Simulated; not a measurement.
# Ni4P8, PBE: a self-consistent calculation at fixed positions

Program: an electronic-structure code (development build), plane waves with its own PAW datasets. The cell is a crystal's, with a point defect. It was generated, and needn't be a real material.

## Input

Lengths are in Å, energies in eV and positions fractional. Keys for the starting density, mixing and convergence are left out.

```yaml
crystal:
  lattice:
    - [4.570126, -0.012495, -0.057834]
    - [-0.015218, 5.498683, -0.000779]
    - [-0.086171, -0.000953, 6.70251]
  atoms:
    - { symbol: Ni, position: [0.008756, 0.975156, 0.005215] }
    - { symbol: Ni, position: [0.994848, 0.995885, 0.522783] }
    - { symbol: Ni, position: [0.489711, 0.505988, 0.256187] }
    - { symbol: P, position: [0.46982, 0.496713, 0.742761] }
    - { symbol: P, position: [0.185524, 0.378792, 0.992062] }
    - { symbol: P, position: [0.21433, 0.371585, 0.483828] }
    - { symbol: Ni, position: [0.781999, 0.620342, 0.998559] }
    - { symbol: P, position: [0.799822, 0.646532, 0.501196] }
    - { symbol: P, position: [0.682567, 0.145127, 0.255297] }
    - { symbol: P, position: [0.724139, 0.123276, 0.766099] }
    - { symbol: P, position: [0.276399, 0.870517, 0.251875] }
    - { symbol: P, position: [0.299176, 0.852724, 0.750394] }
kpoints:
  mp_grid: { grid: [4, 4, 3], shift: [0.0, 0.0, 0.0] }
magnetization:
  spin_polarized: false
scf:
  occupations: { method: fermi_dirac }
  lower_state_search: "off"
hamiltonian:
  pseudopotentials: { kind: paw }
  xc: pbe
basis:
  ecutwfc: 420
```

## Result

- Free energy: -29404.8959 eV per cell, -2450.4080 eV per atom (its zero depends on the PAW datasets)
- Energy extrapolated to zero smearing: -29404.8121 eV per cell
- Valence electrons: 112
- k-points at the start of the run: 26
- Spin: not polarised

Electrons near each atom are the smooth valence density's integral over a sphere (radii in Å: Ni 1.38, P 1.39). The spheres may overlap, only waves up to 11 Å⁻¹ are summed, and the values aren't ionic charges.

| Atom | Electrons |
|---|---|
| Ni 1 | 18.38 |
| Ni 2 | 18.47 |
| Ni 3 | 18.50 |
| P 4 | 5.35 |
| P 5 | 4.67 |
| P 6 | 4.89 |
| Ni 7 | 17.81 |
| P 8 | 4.75 |
| P 9 | 4.57 |
| P 10 | 4.77 |
| P 11 | 4.80 |
| P 12 | 4.90 |

Long-wave Fourier components of the smooth valence density, as its integral over the cell times exp(-iG·r), in electrons:

| h k l | d, Å | Re | Im |
|---|---|---|---|
| 0 0 1 | 6.701 | 12.4 | -11.1 |
| 0 1 0 | 5.499 | 2.82 | 12.7 |
| 1 0 0 | 4.569 | 15.4 | 10.3 |
| 0 1 -1 | 4.252 | -8.68 | -4.07 |
| 0 1 1 | 4.250 | -8.79 | 24.4 |
| 1 0 -1 | 3.821 | 4.64 | -3.11 |
| 1 0 1 | 3.731 | 2.34 | 25.5 |
| 1 -1 0 | 3.524 | 48.4 | -11.4 |
| 1 1 0 | 3.505 | 32.8 | -3.63 |
| 0 0 2 | 3.350 | 23.7 | -2.55 |
| 1 -1 -1 | 3.144 | 4.88 | -2.74 |
| 1 1 -1 | 3.131 | -10.4 | 3.45 |
| 1 -1 1 | 3.094 | 5.00 | -23.2 |
| 1 1 1 | 3.081 | -9.91 | -17.2 |

This state isn't known to be the ground state.
